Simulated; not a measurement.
# Br4Te4In4, r2SCAN: a self-consistent calculation at fixed positions

Program: an electronic-structure code (development build), plane waves with its own PAW datasets. The cell is a known structure type with other elements put in, at an estimated volume. It was generated, and needn't be a real material.

## Input

Lengths are in Å, energies in eV and positions fractional. Keys for the starting density, mixing and convergence are left out.

```yaml
crystal:
  lattice:
    - [7.747722, 0.0, 0.0]
    - [0.0, 7.416746, 0.0]
    - [-3.665317, 0.0, 7.184286]
  atoms:
    - { symbol: Br, position: [0.34, 0.3867, 0.6053] }
    - { symbol: Br, position: [0.66, 0.8867, 0.8947] }
    - { symbol: Br, position: [0.66, 0.6133, 0.3947] }
    - { symbol: Br, position: [0.34, 0.1133, 0.1053] }
    - { symbol: Te, position: [0.8127, 0.3585, 0.0662] }
    - { symbol: Te, position: [0.1873, 0.8585, 0.4338] }
    - { symbol: Te, position: [0.1873, 0.6415, 0.9338] }
    - { symbol: Te, position: [0.8127, 0.1415, 0.5662] }
    - { symbol: In, position: [0.0378, 0.1956, 0.3896] }
    - { symbol: In, position: [0.9622, 0.6956, 0.1104] }
    - { symbol: In, position: [0.9622, 0.8044, 0.6104] }
    - { symbol: In, position: [0.0378, 0.3044, 0.8896] }
kpoints:
  mp_grid: { grid: [3, 3, 3], shift: [0.0, 0.5, 0.0] }
magnetization:
  spin_polarized: false
scf:
  occupations: { method: fermi_dirac, width: 0.017 }
  lower_state_search: "off"
hamiltonian:
  pseudopotentials: { kind: paw }
  xc: r2scan
basis:
  ecutwfc: 500
```

## Result

- Free energy: -61605.8957 eV per cell, -5133.8246 eV per atom (its zero depends on the PAW datasets)
- Energy extrapolated to zero smearing: -61605.8957 eV per cell
- Valence electrons: 144
- k-points at the start of the run: 10
- Spin: not polarised

Electrons near each atom are the smooth valence density's integral over a sphere (radii in Å: Br 1.40, Te 1.40, In 1.40). The spheres may overlap, only waves up to 11 Å⁻¹ are summed, and the values aren't ionic charges.

| Atom | Electrons |
|---|---|
| Br 1 | 6.06 |
| Br 2 | 6.06 |
| Br 3 | 6.06 |
| Br 4 | 6.06 |
| Te 5 | 14.21 |
| Te 6 | 14.21 |
| Te 7 | 14.21 |
| Te 8 | 14.21 |
| In 9 | 11.51 |
| In 10 | 11.51 |
| In 11 | 11.51 |
| In 12 | 11.51 |

Long-wave Fourier components of the smooth valence density, as the integral over the cell of the density times exp(-iG·r), in electrons:

| h k l | d, Å | Re | Im |
|---|---|---|---|
| 1 0 0 | 6.901 | 53.0 | 0.00 |
| 0 1 1 | 5.160 | -28.1 | 0.00 |
| 0 1 -1 | 5.160 | -28.1 | 0.00 |
| 1 1 0 | 5.052 | 16.4 | 0.00 |
| 1 -1 0 | 5.052 | -16.4 | 0.00 |
| 1 1 -1 | 4.987 | -6.02 | 0.00 |
| 1 -1 -1 | 4.987 | -6.02 | 0.00 |
| 1 0 -2 | 4.022 | -9.83 | 0.00 |
| 0 2 0 | 3.708 | -34.1 | 0.00 |
| 1 1 1 | 3.607 | -41.3 | 0.00 |
| 1 -1 1 | 3.607 | -41.3 | 0.00 |
| 0 0 2 | 3.592 | 39.3 | 0.00 |
| 1 1 -2 | 3.535 | -8.98 | 0.00 |
| 1 -1 -2 | 3.535 | 8.98 | 0.00 |

This state isn't known to be the ground state.
